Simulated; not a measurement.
# O4Er4Se2, PBE: a self-consistent calculation at fixed positions

Program: an electronic-structure code (development build), plane waves with its own PAW datasets. The cell is strained, with displaced atoms. It was generated, and needn't be a real material.

## Input

Lengths are in Å, energies in eV and positions fractional. Keys for the starting density, mixing and convergence are left out.

```yaml
crystal:
  lattice:
    - [5.553659, 3.17617, 0.028125]
    - [-1.868301, 3.205755, -0.037694]
    - [3.769501, -0.058404, 6.965591]
  atoms:
    - { symbol: O, position: [0.367141, 0.320328, 0.630663] }
    - { symbol: O, position: [0.889887, 0.814782, 0.608703] }
    - { symbol: O, position: [0.144182, 0.19679, 0.377252] }
    - { symbol: O, position: [0.647686, 0.69317, 0.37484] }
    - { symbol: Er, position: [0.011299, 0.640949, 0.292123] }
    - { symbol: Er, position: [0.512318, 0.10685, 0.287383] }
    - { symbol: Er, position: [0.4618, 0.852199, 0.712497] }
    - { symbol: Er, position: [0.997064, 0.351536, 0.708147] }
    - { symbol: Se, position: [0.003534, 0.018358, 0.008171] }
    - { symbol: Se, position: [0.509231, 0.501887, 0.998743] }
kpoints:
  mp_grid: { grid: [3, 5, 3], shift: [0.0, 0.0, 0.0] }
magnetization:
  spin_polarized: false
scf:
  occupations: { method: fermi_dirac }
  lower_state_search: "off"
hamiltonian:
  pseudopotentials: { kind: paw }
  xc: pbe
basis:
  ecutwfc: 420
```

## Result

- Free energy: -61568.1958 eV per cell, -6156.8196 eV per atom (its zero depends on the PAW datasets)
- Energy extrapolated to zero smearing: -61567.1649 eV per cell
- Valence electrons: 144
- k-points at the start of the run: 23
- Spin: not polarised

Electrons near each atom are the smooth valence density's integral over a sphere (radii in Å: O 0.95, Er 1.40, Se 1.40). The spheres may overlap, only waves up to 11 Å⁻¹ are summed, and the values aren't ionic charges.

| Atom | Electrons |
|---|---|
| O 1 | 5.77 |
| O 2 | 5.69 |
| O 3 | 5.72 |
| O 4 | 5.72 |
| Er 5 | 20.22 |
| Er 6 | 20.16 |
| Er 7 | 20.18 |
| Er 8 | 20.18 |
| Se 9 | 15.15 |
| Se 10 | 15.12 |

Long-wave Fourier components of the smooth valence density, as its integral over the cell times exp(-iG·r), in electrons:

| h k l | d, Å | Re | Im |
|---|---|---|---|
| 0 0 1 | 6.931 | -6.64 | -0.89 |
| 1 0 1 | 5.827 | 2.98 | 1.17 |
| 1 0 0 | 5.790 | 1.25 | -4.06 |
| 1 0 2 | 3.761 | -0.72 | 2.40 |
| 1 0 -1 | 3.731 | -6.21 | 1.62 |
| 0 1 -1 | 3.602 | -2.75 | 1.02 |
| 0 1 0 | 3.566 | 2.12 | 1.19 |
| 0 0 2 | 3.466 | -31.0 | -0.90 |
| 1 -1 1 | 3.220 | -14.8 | 1.67 |
| 2 0 1 | 3.199 | -15.0 | -2.68 |
| 1 1 0 | 3.198 | -20.2 | -4.95 |
| 1 -1 2 | 2.945 | 71.5 | -3.07 |
| 0 1 -2 | 2.921 | 0.22 | -1.71 |
| 1 1 -1 | 2.918 | 1.42 | -7.84 |

This state isn't known to be the ground state.
